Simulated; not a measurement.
# Sb4Se4Br4, a composed functional: a self-consistent calculation at fixed positions

Program: an electronic-structure code (development build), plane waves with its own PAW datasets. The cell is a known structure type with other elements put in, then strained and with its atoms displaced. It was generated, and needn't be a real material.

## Input

Lengths are in Å, energies in eV and positions fractional. Keys for the starting density, mixing and convergence are left out.

```yaml
crystal:
  lattice:
    - [7.881806, 0.09018, -0.085644]
    - [0.042788, 3.830624, 0.004167]
    - [-0.102521, 0.010512, 9.722784]
  atoms:
    - { symbol: Sb, position: [0.125043, 0.190828, 0.151216] }
    - { symbol: Sb, position: [0.385504, 0.709738, 0.647497] }
    - { symbol: Sb, position: [0.630562, 0.242483, 0.355744] }
    - { symbol: Sb, position: [0.861059, 0.743252, 0.881211] }
    - { symbol: Se, position: [0.852902, 0.272679, 0.045304] }
    - { symbol: Se, position: [0.662984, 0.813275, 0.556528] }
    - { symbol: Se, position: [0.335616, 0.242561, 0.455471] }
    - { symbol: Se, position: [0.161667, 0.748524, 0.943077] }
    - { symbol: Br, position: [0.535281, 0.282339, 0.806178] }
    - { symbol: Br, position: [0.993557, 0.754974, 0.339992] }
    - { symbol: Br, position: [0.028946, 0.263902, 0.674859] }
    - { symbol: Br, position: [0.502228, 0.747185, 0.168833] }
kpoints:
  mp_grid: { grid: [3, 5, 2], shift: [0.5, 0.5, 0.0] }
magnetization:
  spin_polarized: false
scf:
  occupations: { method: fermi_dirac }
  lower_state_search: "off"
hamiltonian:
  pseudopotentials: { kind: paw }
  xc: { exchange: b88, correlation: pbe }
basis:
  ecutwfc: 420
```

## Result

- Free energy: -59122.1105 eV per cell, -4926.8425 eV per atom (its zero depends on the PAW datasets)
- Energy extrapolated to zero smearing: -59122.1102 eV per cell
- Valence electrons: 152
- k-points at the start of the run: 16
- Spin: not polarised

Electrons near each atom are the smooth valence density's integral over a sphere (radii in Å: Sb 1.40, Se 1.40, Br 1.40). The spheres may overlap, only waves up to 11 Å⁻¹ are summed, and the values aren't ionic charges.

| Atom | Electrons |
|---|---|
| Sb 1 | 13.09 |
| Sb 2 | 13.19 |
| Sb 3 | 13.04 |
| Sb 4 | 13.22 |
| Se 5 | 15.42 |
| Se 6 | 15.22 |
| Se 7 | 15.15 |
| Se 8 | 15.15 |
| Br 9 | 6.21 |
| Br 10 | 6.07 |
| Br 11 | 6.04 |
| Br 12 | 6.09 |

Long-wave Fourier components of the smooth valence density, as its integral over the cell times exp(-iG·r), in electrons:

| h k l | d, Å | Re | Im |
|---|---|---|---|
| 0 0 1 | 9.721 | 0.27 | 1.21 |
| 1 0 0 | 7.879 | 0.39 | 1.46 |
| 1 0 -1 | 6.186 | 41.8 | 4.82 |
| 1 0 1 | 6.058 | 41.5 | -1.00 |
| 0 0 2 | 4.861 | 23.0 | 0.04 |
| 1 0 -2 | 4.177 | 10.1 | -0.71 |
| 1 0 2 | 4.098 | -1.61 | 5.06 |
| 2 0 0 | 3.939 | -6.05 | -2.59 |
| 0 1 0 | 3.830 | 3.59 | -0.36 |
| 2 0 -1 | 3.679 | 14.6 | 3.25 |
| 2 0 1 | 3.624 | -14.0 | 1.30 |
| 0 1 1 | 3.566 | -35.3 | -1.20 |
| 0 1 -1 | 3.560 | 27.6 | 8.10 |
| 1 1 0 | 3.476 | -0.10 | 0.01 |

This state isn't known to be the ground state.
